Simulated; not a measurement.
# Pt3, PBE: a self-consistent calculation at fixed positions

Program: an electronic-structure code (development build), plane waves with its own PAW datasets. The cell is a crystal's, with a point defect. It was generated, and needn't be a real material.

## Input

Lengths are in Å, energies in eV and positions fractional. Keys for the starting density, mixing and convergence are left out.

```yaml
crystal:
  lattice:
    - [4.03753, -0.024221, 0.006478]
    - [-0.024221, 3.987749, 0.010873]
    - [0.006478, 0.010873, 4.004681]
  atoms:
    - { symbol: Pt, position: [0.961876, 0.365775, 0.518011] }
    - { symbol: Pt, position: [0.509086, 0.003692, 0.584953] }
    - { symbol: Pt, position: [0.51812, 0.532413, 0.019206] }
kpoints:
  mp_grid: { grid: [5, 5, 5], shift: [0.0, 0.0, 0.0] }
magnetization:
  spin_polarized: false
scf:
  occupations: { method: fermi_dirac }
  lower_state_search: "off"
hamiltonian:
  pseudopotentials: { kind: paw }
  xc: pbe
basis:
  ecutwfc: 420
```

## Result

- Free energy: -37566.7432 eV per cell, -12522.2477 eV per atom (its zero depends on the PAW datasets)
- Energy extrapolated to zero smearing: -37566.6694 eV per cell
- Valence electrons: 54
- k-points at the start of the run: 63
- Spin: not polarised

Electrons near each atom are the smooth valence density's integral over a sphere (radii in Å: Pt 1.40). The spheres may overlap, only waves up to 11 Å⁻¹ are summed, and the values aren't ionic charges.

| Atom | Electrons |
|---|---|
| Pt 1 | 16.90 |
| Pt 2 | 16.99 |
| Pt 3 | 16.77 |

Long-wave Fourier components of the smooth valence density, as its integral over the cell times exp(-iG·r), in electrons:

| h k l | d, Å | Re | Im |
|---|---|---|---|
| 1 0 0 | 4.037 | -13.6 | 5.49 |
| 0 0 1 | 4.005 | -11.4 | 6.66 |
| 0 1 0 | 3.987 | -8.54 | -7.56 |
| 1 -1 0 | 2.854 | -8.48 | 7.06 |
| 1 0 1 | 2.848 | -11.6 | -4.68 |
| 1 0 -1 | 2.838 | -10.7 | 1.07 |
| 0 1 1 | 2.833 | -10.7 | 15.4 |
| 1 1 0 | 2.820 | -5.23 | -11.3 |
| 0 1 -1 | 2.818 | -13.2 | 4.25 |
| 1 -1 -1 | 2.326 | 22.0 | 1.74 |
| 1 -1 1 | 2.323 | 20.9 | -9.85 |
| 1 1 1 | 2.312 | 18.2 | -1.41 |
| 1 1 -1 | 2.299 | 17.8 | 9.33 |
| 2 0 0 | 2.019 | 18.5 | 0.85 |

This state isn't known to be the ground state.
